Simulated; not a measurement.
# Ga2Pr2, PBE: a self-consistent calculation at fixed positions

Program: an electronic-structure code (development build), plane waves with its own PAW datasets. The cell matches entry 1523849 of the Crystallography Open Database, at 0.999 times its volume per atom.

## Input

Lengths are in Å, energies in eV and positions fractional. Keys for the starting density, mixing and convergence are left out.

```yaml
crystal:
  lattice:
    - [2.22508073, 5.66316033, 0.0]
    - [2.22508073, -5.66316033, 0.0]
    - [0.0, 0.0, -4.1932676]
  atoms:
    - { symbol: Ga, position: [0.356, 0.644, 0.75] }
    - { symbol: Ga, position: [0.644, 0.356, 0.25] }
    - { symbol: Pr, position: [0.075, 0.925, 0.75], spin: 2.0 }
    - { symbol: Pr, position: [0.925, 0.075, 0.25], spin: -2.0 }
kpoints:
  mp_grid: { grid: [4, 4, 4], shift: [0.5, 0.5, 0.0] }
magnetization:
  spin_polarized: true
scf:
  occupations: { method: fermi_dirac }
hamiltonian:
  pseudopotentials: { kind: paw }
  xc: pbe
basis:
  ecutwfc: 420
```

## Result

- Free energy: -21436.0271 eV per cell, -5359.0068 eV per atom (its zero depends on the PAW datasets)
- Energy extrapolated to zero smearing: -21435.8418 eV per cell
- Valence electrons: 52
- k-points at the start of the run: 18
- Spin: collinear
- Total spin moment of the cell: about -4.6 μB

Electrons near each atom are the smooth valence density's integral over a sphere (radii in Å: Ga 1.40, Pr 1.40). The spheres may overlap, only waves up to 11 Å⁻¹ are summed, and the values aren't ionic charges. The spin moments are the program's own, from other spheres that don't overlap.

| Atom | Electrons | Spin moment, μB |
|---|---|---|
| Ga 1 | 11.85 | -0.02 |
| Ga 2 | 11.85 | -0.02 |
| Pr 3 | 10.76 | -2.04 |
| Pr 4 | 10.76 | -2.04 |

Long-wave Fourier components of the smooth valence density, as its integral over the cell times exp(-iG·r), in electrons:

| h k l | d, Å | Re | Im |
|---|---|---|---|
| 1 -1 0 | 5.663 | 6.36 | 0.00 |
| 0 1 0 | 4.142 | 1.45 | 0.00 |
| 1 0 0 | 4.142 | 1.45 | 0.00 |
| 1 -1 1 | 3.370 | -8.26 | 0.00 |
| 1 -1 -1 | 3.370 | 8.26 | 0.00 |
| 0 1 1 | 2.947 | -18.9 | 0.00 |
| 0 1 -1 | 2.947 | 18.9 | 0.00 |
| 1 0 1 | 2.947 | 18.9 | 0.00 |
| 1 0 -1 | 2.947 | -18.9 | 0.00 |
| 1 -2 0 | 2.879 | 18.0 | 0.00 |
| 2 -1 0 | 2.879 | 18.0 | 0.00 |
| 2 -2 0 | 2.832 | -18.4 | 0.00 |
| 1 -2 1 | 2.373 | 13.9 | 0.00 |
| 1 -2 -1 | 2.373 | -13.9 | 0.00 |

This state isn't known to be the ground state. An open f shell has many self-consistent states, and a run often ends in a higher one.
